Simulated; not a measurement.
# O4Na10S2Ni2, PBE: a self-consistent calculation at fixed positions

Program: an electronic-structure code (development build), plane waves with its own PAW datasets. The cell is a slab in vacuum. It was generated, and needn't be a real material.

## Input

Lengths are in Å, energies in eV and positions fractional. Keys for the starting density, mixing and convergence are left out.

```yaml
crystal:
  lattice:
    - [4.727222, 0.0, 0.0]
    - [-0.056274, 8.360178, 0.0]
    - [0.0, 0.0, 18.598378]
  atoms:
    - { symbol: O, position: [0.010287, 0.773308, 0.065594] }
    - { symbol: O, position: [0.004526, 0.781268, 0.310597] }
    - { symbol: O, position: [0.006259, 0.21587, 0.063793] }
    - { symbol: O, position: [0.00654, 0.221446, 0.315648] }
    - { symbol: Na, position: [0.999664, 0.76038, 0.182838] }
    - { symbol: Na, position: [0.992403, 0.761794, 0.441359] }
    - { symbol: Na, position: [0.519885, 0.757746, 0.065065] }
    - { symbol: Na, position: [0.492073, 0.760547, 0.31799] }
    - { symbol: Na, position: [0.001415, 0.25368, 0.186572] }
    - { symbol: Na, position: [0.970878, 0.273996, 0.437759] }
    - { symbol: Na, position: [0.502364, 0.242913, 0.065705] }
    - { symbol: Na, position: [0.516996, 0.259386, 0.315511] }
    - { symbol: S, position: [0.492914, 0.488703, 0.194278] }
    - { symbol: S, position: [0.500539, 0.506398, 0.437727] }
    - { symbol: Na, position: [0.009465, 0.507063, 0.06449] }
    - { symbol: Na, position: [0.015837, 0.503478, 0.313778] }
    - { symbol: Ni, position: [0.012817, 0.007395, 0.062048] }
    - { symbol: Ni, position: [0.991391, 0.019395, 0.317062] }
kpoints:
  mp_grid: { grid: [4, 2, 1], shift: [0.5, 0.0, 0.0] }
magnetization:
  spin_polarized: false
scf:
  occupations: { method: fermi_dirac }
  lower_state_search: "off"
hamiltonian:
  pseudopotentials: { kind: paw }
  xc: pbe
basis:
  ecutwfc: 420
```

## Result

- Free energy: -30623.7647 eV per cell, -1701.3203 eV per atom (its zero depends on the PAW datasets)
- Energy extrapolated to zero smearing: -30623.5388 eV per cell
- Valence electrons: 162
- k-points at the start of the run: 4
- Spin: not polarised

Electrons near each atom are the smooth valence density's integral over a sphere (radii in Å: O 0.95, Na 1.40, S 1.32, Ni 1.38). The spheres may overlap, only waves up to 11 Å⁻¹ are summed, and the values aren't ionic charges.

| Atom | Electrons |
|---|---|
| O 1 | 5.57 |
| O 2 | 5.56 |
| O 3 | 5.63 |
| O 4 | 5.69 |
| Na 5 | 8.37 |
| Na 6 | 8.19 |
| Na 7 | 8.30 |
| Na 8 | 8.32 |
| Na 9 | 8.33 |
| Na 10 | 8.25 |
| Na 11 | 8.29 |
| Na 12 | 8.33 |
| S 13 | 5.19 |
| S 14 | 5.15 |
| Na 15 | 8.30 |
| Na 16 | 8.31 |
| Ni 17 | 17.93 |
| Ni 18 | 18.09 |

Long-wave Fourier components of the smooth valence density, as its integral over the cell times exp(-iG·r), in electrons:

| h k l | d, Å | Re | Im |
|---|---|---|---|
| 0 0 1 | 18.598 | 16.5 | -105 |
| 0 0 2 | 9.299 | 1.08 | 0.39 |
| 0 1 0 | 8.360 | 11.1 | -2.35 |
| 0 1 1 | 7.625 | 8.31 | -6.78 |
| 0 1 -1 | 7.625 | 12.9 | 7.19 |
| 0 1 2 | 6.217 | 2.25 | 1.16 |
| 0 1 -2 | 6.217 | -0.45 | 2.60 |
| 0 0 3 | 6.199 | 39.9 | -43.6 |
| 0 1 3 | 4.980 | 21.4 | -6.99 |
| 0 1 -3 | 4.980 | 19.8 | 2.18 |
| 1 0 0 | 4.727 | 60.0 | 0.41 |
| 0 0 4 | 4.650 | -5.70 | -59.9 |
| 1 0 1 | 4.581 | 5.39 | -41.5 |
| 1 0 -1 | 4.581 | 5.19 | 35.6 |

This state isn't known to be the ground state.
